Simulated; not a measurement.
# Sn8O23Ba8, PBEsol: a self-consistent calculation at fixed positions

Program: an electronic-structure code (development build), plane waves with its own PAW datasets. The cell is a crystal's, with a point defect. It was generated, and needn't be a real material.

## Input

Lengths are in Å, energies in eV and positions fractional. Keys for the starting density, mixing and convergence are left out.

```yaml
crystal:
  lattice:
    - [8.2401417, 0.0, 0.0]
    - [0.0, 8.2401417, 0.0]
    - [0.0, 0.0, 8.2401417]
  atoms:
    - { symbol: Sn, position: [0.0, 0.0, 0.0] }
    - { symbol: Sn, position: [0.0, 0.0, 0.5] }
    - { symbol: Sn, position: [0.0, 0.5, 0.0] }
    - { symbol: Sn, position: [0.0, 0.5, 0.5] }
    - { symbol: Sn, position: [0.5, 0.0, 0.0] }
    - { symbol: Sn, position: [0.5, 0.0, 0.5] }
    - { symbol: Sn, position: [0.5, 0.5, 0.0], spin: 0.5 }
    - { symbol: Sn, position: [0.5, 0.5, 0.5], spin: 0.5 }
    - { symbol: O, position: [0.25, 0.0, 0.0] }
    - { symbol: O, position: [0.25, 0.0, 0.5] }
    - { symbol: O, position: [0.25, 0.5, 0.0] }
    - { symbol: O, position: [0.25, 0.5, 0.5] }
    - { symbol: O, position: [0.75, 0.0, 0.0] }
    - { symbol: O, position: [0.75, 0.0, 0.5] }
    - { symbol: O, position: [0.75, 0.5, 0.0] }
    - { symbol: O, position: [0.75, 0.5, 0.5] }
    - { symbol: O, position: [0.0, 0.25, 0.0] }
    - { symbol: O, position: [0.0, 0.25, 0.5] }
    - { symbol: O, position: [0.0, 0.75, 0.0] }
    - { symbol: O, position: [0.0, 0.75, 0.5] }
    - { symbol: O, position: [0.5, 0.25, 0.0] }
    - { symbol: O, position: [0.5, 0.25, 0.5] }
    - { symbol: O, position: [0.5, 0.75, 0.0] }
    - { symbol: O, position: [0.5, 0.75, 0.5] }
    - { symbol: O, position: [0.0, 0.0, 0.25] }
    - { symbol: O, position: [0.0, 0.0, 0.75] }
    - { symbol: O, position: [0.0, 0.5, 0.25] }
    - { symbol: O, position: [0.0, 0.5, 0.75] }
    - { symbol: O, position: [0.5, 0.0, 0.25] }
    - { symbol: O, position: [0.5, 0.0, 0.75] }
    - { symbol: O, position: [0.5, 0.5, 0.25] }
    - { symbol: Ba, position: [0.25, 0.25, 0.25] }
    - { symbol: Ba, position: [0.25, 0.25, 0.75] }
    - { symbol: Ba, position: [0.25, 0.75, 0.25] }
    - { symbol: Ba, position: [0.25, 0.75, 0.75] }
    - { symbol: Ba, position: [0.75, 0.25, 0.25] }
    - { symbol: Ba, position: [0.75, 0.25, 0.75] }
    - { symbol: Ba, position: [0.75, 0.75, 0.25] }
    - { symbol: Ba, position: [0.75, 0.75, 0.75] }
kpoints:
  mp_grid: { grid: [3, 3, 3], shift: [0.5, 0.5, 0.5] }
magnetization:
  spin_polarized: true
scf:
  occupations: { method: fermi_dirac, width: 0.0169 }
hamiltonian:
  pseudopotentials: { kind: paw }
  xc: pbesol
basis:
  ecutwfc: 420
total_charge: 1
```

## Result

- Free energy: -107438.7570 eV per cell, -2754.8399 eV per atom (its zero depends on the PAW datasets)
- Energy extrapolated to zero smearing: -107438.7535 eV per cell
- Valence electrons: 329
- k-points at the start of the run: 6
- Spin: collinear

Electrons near each atom are the smooth valence density's integral over a sphere (radii in Å: Sn 1.40, O 0.95, Ba 1.40). The spheres may overlap, only waves up to 11 Å⁻¹ are summed, and the values aren't ionic charges. The spin moments are the program's own, from other spheres that don't overlap.

| Atom | Electrons | Spin moment, μB |
|---|---|---|
| Sn 1 | 12.76 | 0.00 |
| Sn 2 | 12.76 | 0.00 |
| Sn 3 | 12.76 | 0.00 |
| Sn 4 | 12.76 | 0.00 |
| Sn 5 | 12.76 | 0.00 |
| Sn 6 | 12.76 | 0.00 |
| Sn 7 | 12.65 | 0.01 |
| Sn 8 | 12.65 | 0.01 |
| O 9 | 5.69 | 0.00 |
| O 10 | 5.69 | 0.00 |
| O 11 | 5.68 | 0.02 |
| O 12 | 5.68 | 0.02 |
| O 13 | 5.69 | 0.00 |
| O 14 | 5.69 | 0.00 |
| O 15 | 5.68 | 0.02 |
| O 16 | 5.68 | 0.02 |
| O 17 | 5.69 | 0.00 |
| O 18 | 5.69 | 0.00 |
| O 19 | 5.69 | 0.00 |
| O 20 | 5.69 | 0.00 |
| O 21 | 5.68 | 0.02 |
| O 22 | 5.68 | 0.02 |
| O 23 | 5.68 | 0.02 |
| O 24 | 5.68 | 0.02 |
| O 25 | 5.69 | 0.00 |
| O 26 | 5.69 | 0.01 |
| O 27 | 5.69 | 0.01 |
| O 28 | 5.69 | 0.00 |
| O 29 | 5.69 | 0.01 |
| O 30 | 5.69 | 0.00 |
| O 31 | 5.70 | 0.00 |
| Ba 32 | 7.38 | 0.00 |
| Ba 33 | 7.37 | 0.00 |
| Ba 34 | 7.38 | 0.00 |
| Ba 35 | 7.37 | 0.00 |
| Ba 36 | 7.38 | 0.00 |
| Ba 37 | 7.37 | 0.00 |
| Ba 38 | 7.38 | 0.00 |
| Ba 39 | 7.37 | 0.00 |

Long-wave Fourier components of the smooth valence density, as its integral over the cell times exp(-iG·r), in electrons:

| h k l | d, Å | Re | Im |
|---|---|---|---|
| 0 0 1 | 8.240 | 0.00 | -5.94 |
| 0 1 0 | 8.240 | 5.96 | 0.00 |
| 1 0 0 | 8.240 | 5.96 | 0.00 |
| 0 1 1 | 5.827 | 0.00 | 5.70 |
| 0 1 -1 | 5.827 | 0.00 | -5.70 |
| 1 0 1 | 5.827 | 0.00 | 5.70 |
| 1 0 -1 | 5.827 | 0.00 | -5.70 |
| 1 1 0 | 5.827 | -5.69 | 0.00 |
| 1 -1 0 | 5.827 | -5.69 | 0.00 |
| 1 1 1 | 4.757 | 0.00 | -5.54 |
| 1 1 -1 | 4.757 | 0.00 | 5.54 |
| 1 -1 1 | 4.757 | 0.00 | -5.54 |
| 1 -1 -1 | 4.757 | 0.00 | 5.54 |
| 0 0 2 | 4.120 | 83.4 | 0.00 |

This state isn't known to be the ground state.
